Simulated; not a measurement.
# O3VCu, r2SCAN +U: a self-consistent calculation at fixed positions

Program: an electronic-structure code (development build), plane waves with its own PAW datasets. The cell matches entry 1526340 of the Crystallography Open Database, at 0.983 times its volume per atom.

## Input

Lengths are in Å, energies in eV and positions fractional. Keys for the starting density, mixing and convergence are left out.

```yaml
crystal:
  lattice:
    - [4.93609152, 0.0, 0.0]
    - [2.36050685, 4.82479432, 0.0]
    - [-2.39244241, 1.1401053, 4.10619461]
  atoms:
    - { symbol: O, position: [0.3546, 0.2248, 0.9717] }
    - { symbol: V, position: [0.2087, 0.9368, 0.852] }
    - { symbol: O, position: [0.0112, 0.7636, 0.5628] }
    - { symbol: O, position: [0.2734, 0.7679, 0.2073] }
    - { symbol: Cu, position: [0.2214, 0.429, 0.3612] }
kpoints:
  mp_grid: { grid: [5, 4, 5], shift: [0.5, 0.5, 0.5] }
magnetization:
  spin_polarized: true
scf:
  occupations: { method: fermi_dirac }
hamiltonian:
  pseudopotentials: { kind: paw }
  xc: r2scan
  hubbard:
    projectors: all-electron-ortho-atomic
    sites:
      - { species: Cu, l: d, u_eff: 3.11 }
      - { species: V, l: d, u_eff: 2.26 }
basis:
  ecutwfc: 500
```

## Result

- Free energy: -11246.8915 eV per cell, -2249.3783 eV per atom (its zero depends on the PAW datasets)
- Energy extrapolated to zero smearing: -11246.8633 eV per cell
- Valence electrons: 50
- k-points at the start of the run: 50
- Spin: collinear
- Total spin moment of the cell: about 0.0 μB

Electrons near each atom are the smooth valence density's integral over a sphere (radii in Å: O 0.95, V 1.40, Cu 1.40). The spheres may overlap, only waves up to 11 Å⁻¹ are summed, and the values aren't ionic charges. The spin moments are the program's own, from other spheres that don't overlap.

| Atom | Electrons | Spin moment, μB |
|---|---|---|
| O 1 | 5.45 | -0.43 |
| V 2 | 12.80 | 0.98 |
| O 3 | 5.55 | -0.41 |
| O 4 | 5.57 | -0.35 |
| Cu 5 | 17.92 | -0.33 |

Long-wave Fourier components of the smooth valence density, as the integral over the cell of the density times exp(-iG·r), in electrons:

| h k l | d, Å | Re | Im |
|---|---|---|---|
| 0 1 0 | 4.649 | -3.68 | 2.27 |
| 0 0 1 | 4.106 | -2.77 | -6.72 |
| 1 0 -1 | 4.067 | 0.24 | -2.56 |
| 1 1 0 | 4.066 | -2.25 | 11.8 |
| 1 0 0 | 3.725 | 6.38 | -33.6 |
| 1 1 -1 | 3.606 | -6.36 | -21.2 |
| 0 1 1 | 3.591 | 10.3 | 15.3 |
| 0 1 -1 | 2.736 | 16.6 | -16.2 |
| 1 -1 -1 | 2.706 | -19.9 | -13.1 |
| 1 2 0 | 2.659 | 17.4 | -1.52 |
| 1 1 1 | 2.479 | 14.7 | -6.75 |
| 2 1 -1 | 2.467 | -13.1 | -4.28 |
| 1 0 -2 | 2.443 | -18.1 | 3.53 |
| 1 -1 0 | 2.383 | 1.37 | -0.52 |

This state isn't known to be the ground state.
